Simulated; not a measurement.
# CsClF4, r2SCAN: a self-consistent calculation at fixed positions

Program: an electronic-structure code (development build), plane waves with its own PAW datasets. The cell is a known structure type with other elements put in, at an estimated volume. It was generated, and needn't be a real material.

## Input

Lengths are in Å, energies in eV and positions fractional. Keys for the starting density, mixing and convergence are left out.

```yaml
crystal:
  lattice:
    - [0.0, 4.080453, 4.080453]
    - [4.080453, 0.0, 4.080453]
    - [4.080453, 4.080453, 0.0]
  atoms:
    - { symbol: Cs, position: [0.5, 0.5, 0.5] }
    - { symbol: Cl, position: [0.0, 0.0, 0.0] }
    - { symbol: F, position: [0.127, 0.127, 0.127] }
    - { symbol: F, position: [0.619, 0.127, 0.127] }
    - { symbol: F, position: [0.127, 0.127, 0.619] }
    - { symbol: F, position: [0.127, 0.619, 0.127] }
kpoints:
  mp_grid: { grid: [4, 4, 4], shift: [0.0, 0.0, 0.0] }
magnetization:
  spin_polarized: false
scf:
  occupations: { method: fermi_dirac }
  lower_state_search: "off"
hamiltonian:
  pseudopotentials: { kind: paw }
  xc: r2scan
basis:
  ecutwfc: 500
```

## Result

- Free energy: -10000.7639 eV per cell, -1666.7940 eV per atom (its zero depends on the PAW datasets)
- Energy extrapolated to zero smearing: -10000.6414 eV per cell
- Valence electrons: 44
- k-points at the start of the run: 8
- Spin: not polarised

Electrons near each atom are the smooth valence density's integral over a sphere (radii in Å: Cs 1.40, Cl 1.28, F 0.96). The spheres may overlap, only waves up to 11 Å⁻¹ are summed, and the values aren't ionic charges.

| Atom | Electrons |
|---|---|
| Cs 1 | 6.67 |
| Cl 2 | 6.73 |
| F 3 | 6.67 |
| F 4 | 6.67 |
| F 5 | 6.67 |
| F 6 | 6.67 |

Long-wave Fourier components of the smooth valence density, as its integral over the cell times exp(-iG·r), in electrons:

| h k l | d, Å | Re | Im |
|---|---|---|---|
| 0 0 1 | 4.712 | 8.12 | -9.49 |
| 0 1 0 | 4.712 | 8.12 | -9.49 |
| 1 0 0 | 4.712 | 8.12 | -9.49 |
| 1 1 1 | 4.712 | 8.12 | 9.49 |
| 0 1 1 | 4.080 | 8.58 | 0.00 |
| 1 0 1 | 4.080 | 8.58 | 0.00 |
| 1 1 0 | 4.080 | 8.58 | 0.00 |
| 0 1 -1 | 2.885 | 5.74 | 0.00 |
| 1 0 -1 | 2.885 | 5.74 | 0.00 |
| 1 1 2 | 2.885 | 5.74 | 0.00 |
| 1 2 1 | 2.885 | 5.74 | 0.00 |
| 1 -1 0 | 2.885 | 5.74 | 0.00 |
| 2 1 1 | 2.885 | 5.74 | 0.00 |
| 0 1 2 | 2.461 | -6.33 | -6.71 |

This state isn't known to be the ground state.
